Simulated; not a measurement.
# SnPd2Tb, PBE with spin-orbit coupling: a self-consistent calculation at fixed positions

Program: an electronic-structure code (development build), plane waves with its own PAW datasets. The cell is strained, with displaced atoms. It was generated, and needn't be a real material.

## Input

Lengths are in Å, energies in eV and positions fractional. Keys for the starting density, mixing and convergence are left out.

```yaml
crystal:
  lattice:
    - [0.038734, 3.46943, 3.367969]
    - [3.358541, 0.025389, 3.381313]
    - [3.344107, 3.46834, 0.039824]
  atoms:
    - { symbol: Sn, position: [0.014657, 0.999633, 0.996686] }
    - { symbol: Pd, position: [0.253395, 0.278033, 0.225702], spin: 1, spin_axis: [0.69407, 0.71986, 0.00827] }
    - { symbol: Pd, position: [0.733073, 0.774439, 0.744802], spin: 1, spin_axis: [0.69407, 0.71986, 0.00827] }
    - { symbol: Tb, position: [0.490889, 0.489705, 0.493158], spin: 6, spin_axis: [0.69407, 0.71986, 0.00827] }
kpoints:
  mp_grid: { grid: [5, 5, 5], shift: [0.0, 0.5, 0.0] }
magnetization:
  noncollinear: true
  spin_orbit: true
scf:
  occupations: { method: fermi_dirac }
hamiltonian:
  pseudopotentials: { kind: paw_fr }
  xc: pbe
basis:
  ecutwfc: 420
```

## Result

- Free energy: -29934.1993 eV per cell, -7483.5498 eV per atom (its zero depends on the PAW datasets)
- Energy extrapolated to zero smearing: -29934.0792 eV per cell
- Valence electrons: 69
- k-points at the start of the run: 125
- Spin: spinor wavefunctions
- Total spin moment of the cell: about (3.4, 3.6, -3.2) μB

Electrons near each atom are the smooth valence density's integral over a sphere (radii in Å: Sn 1.40, Pd 1.40, Tb 1.40). The spheres may overlap, only waves up to 11 Å⁻¹ are summed, and the values aren't ionic charges. The spin moments are the program's own, under a smooth weight round each atom that overlaps its neighbours', so an atom can show some of a neighbour's spin and they needn't add up to the total.

| Atom | Electrons | Spin moment (x, y, z), μB |
|---|---|---|
| Sn 1 | 12.32 | 0.00, 0.00, 0.00 |
| Pd 2 | 17.33 | 0.01, 0.02, -0.01 |
| Pd 3 | 17.33 | 0.01, 0.02, -0.01 |
| Tb 4 | 16.87 | 3.25, 3.41, -3.06 |

Long-wave Fourier components of the smooth valence density, as its integral over the cell times exp(-iG·r), in electrons:

| h k l | d, Å | Re | Im |
|---|---|---|---|
| 1 1 1 | 3.943 | -3.24 | -2.97 |
| 0 1 0 | 3.904 | -4.10 | -0.83 |
| 1 0 0 | 3.882 | -5.59 | -1.76 |
| 0 0 1 | 3.881 | -2.15 | -0.22 |
| 1 0 1 | 3.456 | -3.80 | -2.87 |
| 1 1 0 | 3.354 | -3.79 | 3.82 |
| 0 1 1 | 3.332 | -3.89 | 3.38 |
| 2 1 1 | 2.416 | 34.6 | 1.28 |
| 1 1 2 | 2.407 | 34.5 | 2.82 |
| 0 1 -1 | 2.398 | 34.0 | -4.70 |
| 1 -1 0 | 2.390 | 34.1 | 3.19 |
| 1 2 1 | 2.383 | 33.8 | -1.93 |
| 1 0 -1 | 2.345 | 33.6 | -1.49 |
| 2 1 2 | 2.083 | -2.59 | -2.89 |

This state isn't known to be the ground state. An open f shell has many self-consistent states, and a run often ends in a higher one.
